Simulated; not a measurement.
# Se8Ho4Cu2K2, a composed functional: a self-consistent calculation at fixed positions

Program: an electronic-structure code (development build), plane waves with its own PAW datasets. The cell matches entry 1532426 of the Crystallography Open Database, at 0.971 times its volume per atom.

## Input

Lengths are in Å, energies in eV and positions fractional. Keys for the starting density, mixing and convergence are left out.

```yaml
crystal:
  lattice:
    - [2.02528476, 6.84783937, 0.0]
    - [2.02528476, -6.84783937, 0.0]
    - [0.0, 0.0, -14.09677425]
  atoms:
    - { symbol: Se, position: [0.4365, 0.5635, 0.75] }
    - { symbol: Se, position: [0.5635, 0.4365, 0.25] }
    - { symbol: Se, position: [0.0, 0.0, 0.0] }
    - { symbol: Se, position: [0.0, 0.0, 0.5] }
    - { symbol: Se, position: [0.734, 0.266, 0.8887] }
    - { symbol: Se, position: [0.266, 0.734, 0.3887] }
    - { symbol: Se, position: [0.266, 0.734, 0.1113] }
    - { symbol: Se, position: [0.734, 0.266, 0.6113] }
    - { symbol: Ho, position: [0.63424, 0.36576, 0.06436] }
    - { symbol: Ho, position: [0.36576, 0.63424, 0.56436] }
    - { symbol: Ho, position: [0.36576, 0.63424, 0.93564] }
    - { symbol: Ho, position: [0.63424, 0.36576, 0.43564] }
    - { symbol: Cu, position: [0.8397, 0.1603, 0.75] }
    - { symbol: Cu, position: [0.1603, 0.8397, 0.25] }
    - { symbol: K, position: [0.1129, 0.8871, 0.75] }
    - { symbol: K, position: [0.8871, 0.1129, 0.25] }
kpoints:
  mp_grid: { grid: [5, 5, 2], shift: [0.0, 0.0, 0.5] }
magnetization:
  spin_polarized: false
scf:
  occupations: { method: fermi_dirac, width: 0.0162 }
hamiltonian:
  pseudopotentials: { kind: paw }
  xc: { exchange: { rpbe: 0.34, slater: 0.66 }, correlation: lyp }
basis:
  ecutwfc: 420
```

## Result

- Free energy: -103715.9569 eV per cell, -6482.2473 eV per atom (its zero depends on the PAW datasets)
- Energy extrapolated to zero smearing: -103715.8760 eV per cell
- Valence electrons: 268
- k-points at the start of the run: 9
- Spin: not polarised

Electrons near each atom are the smooth valence density's integral over a sphere (radii in Å: Se 1.40, Ho 1.40, Cu 1.40, K 1.40). The spheres may overlap, only waves up to 11 Å⁻¹ are summed, and the values aren't ionic charges.

| Atom | Electrons |
|---|---|
| Se 1 | 15.16 |
| Se 2 | 15.16 |
| Se 3 | 15.04 |
| Se 4 | 15.04 |
| Se 5 | 15.13 |
| Se 6 | 15.13 |
| Se 7 | 15.13 |
| Se 8 | 15.13 |
| Ho 9 | 18.97 |
| Ho 10 | 18.97 |
| Ho 11 | 18.97 |
| Ho 12 | 18.97 |
| Cu 13 | 18.65 |
| Cu 14 | 18.65 |
| K 15 | 7.89 |
| K 16 | 7.89 |

Long-wave Fourier components of the smooth valence density, as its integral over the cell times exp(-iG·r), in electrons:

| h k l | d, Å | Re | Im |
|---|---|---|---|
| 0 0 2 | 7.048 | 11.0 | 0.00 |
| 1 -1 0 | 6.848 | -29.4 | 0.00 |
| 1 -1 1 | 6.160 | -59.0 | 0.00 |
| 1 -1 -1 | 6.160 | 59.0 | 0.00 |
| 1 -1 2 | 4.912 | 6.03 | 0.00 |
| 1 -1 -2 | 4.912 | 6.03 | 0.00 |
| 0 1 0 | 3.884 | -18.3 | 0.00 |
| 1 0 0 | 3.884 | -18.3 | 0.00 |
| 1 -1 3 | 3.874 | -14.9 | 0.00 |
| 1 -1 -3 | 3.874 | 14.9 | 0.00 |
| 0 1 1 | 3.745 | 22.9 | 0.00 |
| 0 1 -1 | 3.745 | -22.9 | 0.00 |
| 1 0 1 | 3.745 | -22.9 | 0.00 |
| 1 0 -1 | 3.745 | 22.9 | 0.00 |

This state isn't known to be the ground state.
